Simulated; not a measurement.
# GdGe6Cr6, r2SCAN: a self-consistent calculation at fixed positions

Program: an electronic-structure code (development build), plane waves with its own PAW datasets. The cell is a known structure type with other elements put in, at an estimated volume. It was generated, and needn't be a real material.

## Input

Lengths are in Å, energies in eV and positions fractional. Keys for the starting density, mixing and convergence are left out.

```yaml
crystal:
  lattice:
    - [2.558299, 4.431099, 0.0]
    - [-2.558299, 4.431099, 0.0]
    - [0.0, 0.0, 8.210008]
  atoms:
    - { symbol: Gd, position: [0.0, 0.0, 0.0] }
    - { symbol: Ge, position: [0.3333, 0.3334, 0.5] }
    - { symbol: Ge, position: [0.6666, 0.6667, 0.5] }
    - { symbol: Ge, position: [0.3333, 0.3334, 0.0] }
    - { symbol: Ge, position: [0.6666, 0.6667, 0.0] }
    - { symbol: Ge, position: [0.0, 0.0, 0.346] }
    - { symbol: Ge, position: [0.0, 0.0, 0.654] }
    - { symbol: Cr, position: [0.5, 0.5, 0.259] }
    - { symbol: Cr, position: [0.5, 0.0, 0.259] }
    - { symbol: Cr, position: [0.0, 0.5, 0.259] }
    - { symbol: Cr, position: [0.0, 0.5, 0.741] }
    - { symbol: Cr, position: [0.5, 0.0, 0.741] }
    - { symbol: Cr, position: [0.5, 0.5, 0.741] }
kpoints:
  mp_grid: { grid: [4, 4, 3], shift: [0.0, 0.0, 0.0] }
magnetization:
  spin_polarized: false
scf:
  occupations: { method: gaussian, width: 0.0115 }
  lower_state_search: standard
hamiltonian:
  pseudopotentials: { kind: paw }
  xc: r2scan
basis:
  ecutwfc: 500
```

## Result

- Free energy: -55452.2011 eV per cell, -4265.5539 eV per atom (its zero depends on the PAW datasets)
- Energy extrapolated to zero smearing: -55452.2011 eV per cell
- Valence electrons: 186
- k-points at the start of the run: 26 (the crystal's symmetry wasn't imposed)
- Spin: not polarised

Electrons near each atom are the smooth valence density's integral over a sphere (radii in Å: Gd 1.40, Ge 1.40, Cr 1.40). The spheres may overlap, only waves up to 11 Å⁻¹ are summed, and the values aren't ionic charges.

| Atom | Electrons |
|---|---|
| Gd 1 | 16.02 |
| Ge 2 | 13.41 |
| Ge 3 | 13.41 |
| Ge 4 | 13.32 |
| Ge 5 | 13.32 |
| Ge 6 | 13.27 |
| Ge 7 | 13.27 |
| Cr 8 | 13.79 |
| Cr 9 | 13.79 |
| Cr 10 | 13.79 |
| Cr 11 | 13.79 |
| Cr 12 | 13.79 |
| Cr 13 | 13.79 |

Long-wave Fourier components of the smooth valence density, as its integral over the cell times exp(-iG·r), in electrons:

| h k l | d, Å | Re | Im |
|---|---|---|---|
| 0 0 1 | 8.210 | -2.90 | 0.00 |
| 0 1 0 | 4.431 | -9.23 | 0.01 |
| 1 0 0 | 4.431 | -9.23 | -0.01 |
| 1 1 0 | 4.431 | -9.21 | 0.00 |
| 0 0 2 | 4.105 | -16.5 | 0.00 |
| 0 1 1 | 3.899 | 1.46 | 0.00 |
| 0 1 -1 | 3.899 | 1.46 | 0.00 |
| 1 0 1 | 3.899 | 1.46 | 0.00 |
| 1 0 -1 | 3.899 | 1.46 | 0.00 |
| 1 1 1 | 3.899 | 1.46 | 0.00 |
| 1 1 -1 | 3.899 | 1.46 | 0.00 |
| 0 1 2 | 3.011 | 2.99 | 0.01 |
| 0 1 -2 | 3.011 | 2.98 | 0.01 |
| 1 0 2 | 3.011 | 2.99 | -0.01 |

This state isn't known to be the ground state.
